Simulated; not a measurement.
# Ba7F16, r2SCAN: a self-consistent calculation at fixed positions

Program: an electronic-structure code (development build), plane waves with its own PAW datasets. The cell is a crystal's, with a point defect. It was generated, and needn't be a real material.

## Input

Lengths are in Å, energies in eV and positions fractional. Keys for the starting density, mixing and convergence are left out.

```yaml
crystal:
  lattice:
    - [0.0, 6.14049732, 6.14049732]
    - [6.14049732, 0.0, 6.14049732]
    - [6.14049732, 6.14049732, 0.0]
  atoms:
    - { symbol: Ba, position: [0.0, 0.0, 0.5] }
    - { symbol: Ba, position: [0.0, 0.5, 0.0] }
    - { symbol: Ba, position: [0.0, 0.5, 0.5] }
    - { symbol: Ba, position: [0.5, 0.0, 0.0] }
    - { symbol: Ba, position: [0.5, 0.0, 0.5] }
    - { symbol: Ba, position: [0.5, 0.5, 0.0] }
    - { symbol: Ba, position: [0.5, 0.5, 0.5] }
    - { symbol: F, position: [0.123716047, 0.123716047, 0.123716047], spin: 0.25 }
    - { symbol: F, position: [0.123716047, 0.123716047, 0.628851859], spin: 0.25 }
    - { symbol: F, position: [0.123716047, 0.628851859, 0.123716047], spin: 0.25 }
    - { symbol: F, position: [0.125, 0.625, 0.625] }
    - { symbol: F, position: [0.628851859, 0.123716047, 0.123716047], spin: 0.25 }
    - { symbol: F, position: [0.625, 0.125, 0.625] }
    - { symbol: F, position: [0.625, 0.625, 0.125] }
    - { symbol: F, position: [0.625, 0.625, 0.625] }
    - { symbol: F, position: [0.375, 0.375, 0.375] }
    - { symbol: F, position: [0.375, 0.375, 0.875] }
    - { symbol: F, position: [0.375, 0.875, 0.375] }
    - { symbol: F, position: [0.371148141, 0.876283953, 0.876283953], spin: 0.25 }
    - { symbol: F, position: [0.875, 0.375, 0.375] }
    - { symbol: F, position: [0.876283953, 0.371148141, 0.876283953], spin: 0.25 }
    - { symbol: F, position: [0.876283953, 0.876283953, 0.371148141], spin: 0.25 }
    - { symbol: F, position: [0.876283953, 0.876283953, 0.876283953], spin: 0.25 }
kpoints:
  mp_grid: { grid: [3, 3, 3], shift: [0.0, 0.0, 0.0] }
magnetization:
  spin_polarized: true
scf:
  occupations: { method: fermi_dirac }
hamiltonian:
  pseudopotentials: { kind: paw }
  xc: r2scan
basis:
  ecutwfc: 500
```

## Result

- Free energy: -54746.2162 eV per cell, -2380.2703 eV per atom (its zero depends on the PAW datasets)
- Energy extrapolated to zero smearing: -54745.9910 eV per cell
- Valence electrons: 182
- k-points at the start of the run: 4
- Spin: collinear
- Total spin moment of the cell: about 1.9 μB

Electrons near each atom are the smooth valence density's integral over a sphere (radii in Å: Ba 1.40, F 0.96). The spheres may overlap, only waves up to 11 Å⁻¹ are summed, and the values aren't ionic charges. The spin moments are the program's own, from other spheres that don't overlap.

| Atom | Electrons | Spin moment, μB |
|---|---|---|
| Ba 1 | 7.36 | 0.00 |
| Ba 2 | 7.36 | 0.00 |
| Ba 3 | 7.36 | 0.00 |
| Ba 4 | 7.36 | 0.00 |
| Ba 5 | 7.36 | 0.00 |
| Ba 6 | 7.36 | 0.00 |
| Ba 7 | 7.37 | 0.00 |
| F 8 | 6.63 | 0.23 |
| F 9 | 6.63 | 0.23 |
| F 10 | 6.63 | 0.23 |
| F 11 | 6.73 | 0.01 |
| F 12 | 6.63 | 0.23 |
| F 13 | 6.73 | 0.01 |
| F 14 | 6.73 | 0.01 |
| F 15 | 6.73 | 0.01 |
| F 16 | 6.73 | 0.01 |
| F 17 | 6.73 | 0.01 |
| F 18 | 6.73 | 0.01 |
| F 19 | 6.63 | 0.23 |
| F 20 | 6.73 | 0.01 |
| F 21 | 6.63 | 0.23 |
| F 22 | 6.63 | 0.23 |
| F 23 | 6.63 | 0.23 |

Long-wave Fourier components of the smooth valence density, as its integral over the cell times exp(-iG·r), in electrons:

| h k l | d, Å | Re | Im |
|---|---|---|---|
| 1 1 1 | 7.090 | -7.31 | 0.00 |
| 0 0 1 | 7.090 | -7.31 | 0.00 |
| 0 1 0 | 7.090 | -7.31 | 0.00 |
| 1 0 0 | 7.090 | -7.31 | 0.00 |
| 0 1 1 | 6.141 | -6.27 | 0.00 |
| 1 0 1 | 6.141 | -6.27 | 0.00 |
| 1 1 0 | 6.141 | -6.27 | 0.00 |
| 1 2 1 | 4.342 | -5.62 | 0.00 |
| 2 1 1 | 4.342 | -5.62 | 0.00 |
| 0 1 -1 | 4.342 | -5.62 | 0.00 |
| 1 0 -1 | 4.342 | -5.62 | 0.00 |
| 1 1 2 | 4.342 | -5.62 | 0.00 |
| 1 -1 0 | 4.342 | -5.62 | 0.00 |
| 0 1 2 | 3.703 | -4.42 | 0.00 |

This state isn't known to be the ground state.
